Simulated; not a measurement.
# CdTiO3, a composed functional: a self-consistent calculation at fixed positions

Program: an electronic-structure code (development build), plane waves with its own PAW datasets. The cell is a known structure type with other elements put in, at an estimated volume. It was generated, and needn't be a real material.

## Input

Lengths are in Å, energies in eV and positions fractional. Keys for the starting density, mixing and convergence are left out.

```yaml
crystal:
  lattice:
    - [3.73531989, 0.0, 0.0]
    - [0.0, 3.73531989, 0.0]
    - [0.0, 0.0, 3.9754135]
  atoms:
    - { symbol: Cd, position: [0.0, 0.0, 0.0] }
    - { symbol: Ti, position: [0.5, 0.5, 0.539] }
    - { symbol: O, position: [0.5, 0.5, 0.114] }
    - { symbol: O, position: [0.5, 0.0, 0.617] }
    - { symbol: O, position: [0.0, 0.5, 0.617] }
kpoints:
  mp_grid: { grid: [5, 5, 5], shift: [0.0, 0.0, 0.5] }
magnetization:
  spin_polarized: false
scf:
  occupations: { method: fermi_dirac }
  lower_state_search: "off"
hamiltonian:
  pseudopotentials: { kind: paw }
  xc: { exchange: r2scan, correlation: pbe }
basis:
  ecutwfc: 500
```

## Result

- Free energy: -12482.0327 eV per cell, -2496.4065 eV per atom (its zero depends on the PAW datasets)
- Energy extrapolated to zero smearing: -12482.0326 eV per cell
- Valence electrons: 50
- k-points at the start of the run: 18
- Spin: not polarised

Electrons near each atom are the smooth valence density's integral over a sphere (radii in Å: Cd 1.40, Ti 1.40, O 0.95). The spheres may overlap, only waves up to 11 Å⁻¹ are summed, and the values aren't ionic charges.

| Atom | Electrons |
|---|---|
| Cd 1 | 18.42 |
| Ti 2 | 12.84 |
| O 3 | 5.83 |
| O 4 | 5.84 |
| O 5 | 5.84 |

Long-wave Fourier components of the smooth valence density, as the integral over the cell of the density times exp(-iG·r), in electrons:

| h k l | d, Å | Re | Im |
|---|---|---|---|
| 0 0 1 | 3.975 | 3.39 | 5.69 |
| 0 1 0 | 3.735 | 1.76 | 0.00 |
| 1 0 0 | 3.735 | 1.76 | 0.00 |
| 0 1 1 | 2.722 | 15.8 | 1.24 |
| 0 1 -1 | 2.722 | 15.8 | -1.24 |
| 1 0 1 | 2.722 | 15.8 | 1.24 |
| 1 0 -1 | 2.722 | 15.8 | -1.24 |
| 1 1 0 | 2.641 | 14.5 | 0.00 |
| 1 -1 0 | 2.641 | 14.5 | 0.00 |
| 1 1 1 | 2.200 | 13.0 | -5.64 |
| 1 1 -1 | 2.200 | 13.0 | 5.64 |
| 1 -1 1 | 2.200 | 13.0 | -5.64 |
| 1 -1 -1 | 2.200 | 13.0 | 5.64 |
| 0 0 2 | 1.988 | 14.5 | -11.3 |

This state isn't known to be the ground state.
